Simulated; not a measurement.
# CrSe, r2SCAN: a self-consistent calculation at fixed positions

Program: an electronic-structure code (development build), plane waves with its own PAW datasets. The cell is a known structure type with other elements put in, at an estimated volume. It was generated, and needn't be a real material.

## Input

Lengths are in Å, energies in eV and positions fractional. Keys for the starting density, mixing and convergence are left out.

```yaml
crystal:
  lattice:
    - [0.0, 2.99497325, 2.99497325]
    - [2.99497325, 0.0, 2.99497325]
    - [2.99497325, 2.99497325, 0.0]
  atoms:
    - { symbol: Cr, position: [0.0, 0.0, 0.0], spin: 3.0 }
    - { symbol: Se, position: [0.25, 0.25, 0.25] }
kpoints:
  mp_grid: { grid: [5, 5, 5], shift: [0.0, 0.0, 0.0] }
magnetization:
  spin_polarized: true
scf:
  occupations: { method: gaussian, width: 0.0173 }
hamiltonian:
  pseudopotentials: { kind: paw }
  xc: r2scan
basis:
  ecutwfc: 500
```

## Result

- Free energy: -8861.7943 eV per cell, -4430.8971 eV per atom (its zero depends on the PAW datasets)
- Energy extrapolated to zero smearing: -8861.7935 eV per cell
- Valence electrons: 30
- k-points at the start of the run: 10
- Spin: collinear
- Total spin moment of the cell: about 4.0 μB

Electrons near each atom are the smooth valence density's integral over a sphere (radii in Å: Cr 1.40, Se 1.40). The spheres may overlap, only waves up to 11 Å⁻¹ are summed, and the values aren't ionic charges. The spin moments are the program's own, from other spheres that don't overlap.

| Atom | Electrons | Spin moment, μB |
|---|---|---|
| Cr 1 | 12.95 | 3.67 |
| Se 2 | 15.15 | -0.18 |

Long-wave Fourier components of the smooth valence density, as the integral over the cell of the density times exp(-iG·r), in electrons:

| h k l | d, Å | Re | Im |
|---|---|---|---|
| 0 0 1 | 3.458 | 10.1 | -11.9 |
| 0 1 0 | 3.458 | 10.1 | -11.9 |
| 1 0 0 | 3.458 | 10.1 | -11.9 |
| 1 1 1 | 3.458 | 10.1 | 11.9 |
| 0 1 1 | 2.995 | -1.51 | 0.00 |
| 1 0 1 | 2.995 | -1.51 | 0.00 |
| 1 1 0 | 2.995 | -1.51 | 0.00 |
| 0 1 -1 | 2.118 | 15.4 | 0.00 |
| 1 0 -1 | 2.118 | 15.4 | 0.00 |
| 1 1 2 | 2.118 | 15.4 | 0.00 |
| 1 2 1 | 2.118 | 15.4 | 0.00 |
| 1 -1 0 | 2.118 | 15.4 | 0.00 |
| 2 1 1 | 2.118 | 15.4 | 0.00 |
| 0 1 2 | 1.806 | 5.97 | 6.92 |

This state isn't known to be the ground state.
